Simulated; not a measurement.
# Si2As2Zr2, a composed functional: a self-consistent calculation at fixed positions

Program: an electronic-structure code (development build), plane waves with its own PAW datasets. The cell is a known structure type with other elements put in, then strained and with its atoms displaced. It was generated, and needn't be a real material.

## Input

Lengths are in Å, energies in eV and positions fractional. Keys for the starting density, mixing and convergence are left out.

```yaml
crystal:
  lattice:
    - [3.51403, -0.034468, -0.01504]
    - [-0.034468, 3.468445, 0.025905]
    - [-0.033771, 0.058169, 8.137783]
  atoms:
    - { symbol: Si, position: [0.02601, 0.994597, 0.02196] }
    - { symbol: Si, position: [0.52489, 0.493275, 0.02256] }
    - { symbol: As, position: [0.454266, 0.005491, 0.591234] }
    - { symbol: As, position: [0.024853, 0.5242, 0.395628] }
    - { symbol: Zr, position: [0.471118, 0.97065, 0.240994] }
    - { symbol: Zr, position: [0.985238, 0.459557, 0.748101] }
kpoints:
  mp_grid: { grid: [5, 5, 3], shift: [0.0, 0.5, 0.0] }
magnetization:
  spin_polarized: false
scf:
  occupations: { method: fermi_dirac }
  lower_state_search: "off"
hamiltonian:
  pseudopotentials: { kind: paw }
  xc: { exchange: { rpw86: 0.51, b88: 0.49 }, correlation: pbe }
basis:
  ecutwfc: 420
```

## Result

- Free energy: -19465.8418 eV per cell, -3244.3070 eV per atom (its zero depends on the PAW datasets)
- Energy extrapolated to zero smearing: -19465.8014 eV per cell
- Valence electrons: 62
- k-points at the start of the run: 38
- Spin: not polarised

Electrons near each atom are the smooth valence density's integral over a sphere (radii in Å: Si 1.40, As 1.40, Zr 1.40). The spheres may overlap, only waves up to 11 Å⁻¹ are summed, and the values aren't ionic charges.

| Atom | Electrons |
|---|---|
| Si 1 | 3.96 |
| Si 2 | 3.92 |
| As 3 | 14.26 |
| As 4 | 14.26 |
| Zr 5 | 10.65 |
| Zr 6 | 10.17 |

Long-wave Fourier components of the smooth valence density, as the integral over the cell of the density times exp(-iG·r), in electrons:

| h k l | d, Å | Re | Im |
|---|---|---|---|
| 0 0 1 | 8.137 | -15.8 | -1.90 |
| 0 0 2 | 4.069 | -4.10 | -1.63 |
| 1 0 0 | 3.513 | 0.29 | -5.53 |
| 0 1 0 | 3.468 | 0.34 | 0.82 |
| 1 0 -1 | 3.235 | 0.94 | 2.72 |
| 1 0 1 | 3.216 | -1.38 | 4.65 |
| 0 1 1 | 3.207 | 3.86 | -1.37 |
| 0 1 -1 | 3.174 | -4.07 | -0.45 |
| 0 0 3 | 2.712 | 5.68 | -0.05 |
| 1 0 -2 | 2.670 | -0.21 | -18.4 |
| 0 1 2 | 2.658 | -0.21 | -17.2 |
| 1 0 2 | 2.648 | -2.49 | 16.4 |
| 0 1 -2 | 2.620 | 2.93 | 18.1 |
| 1 -1 0 | 2.493 | -25.1 | -2.22 |

This state isn't known to be the ground state.
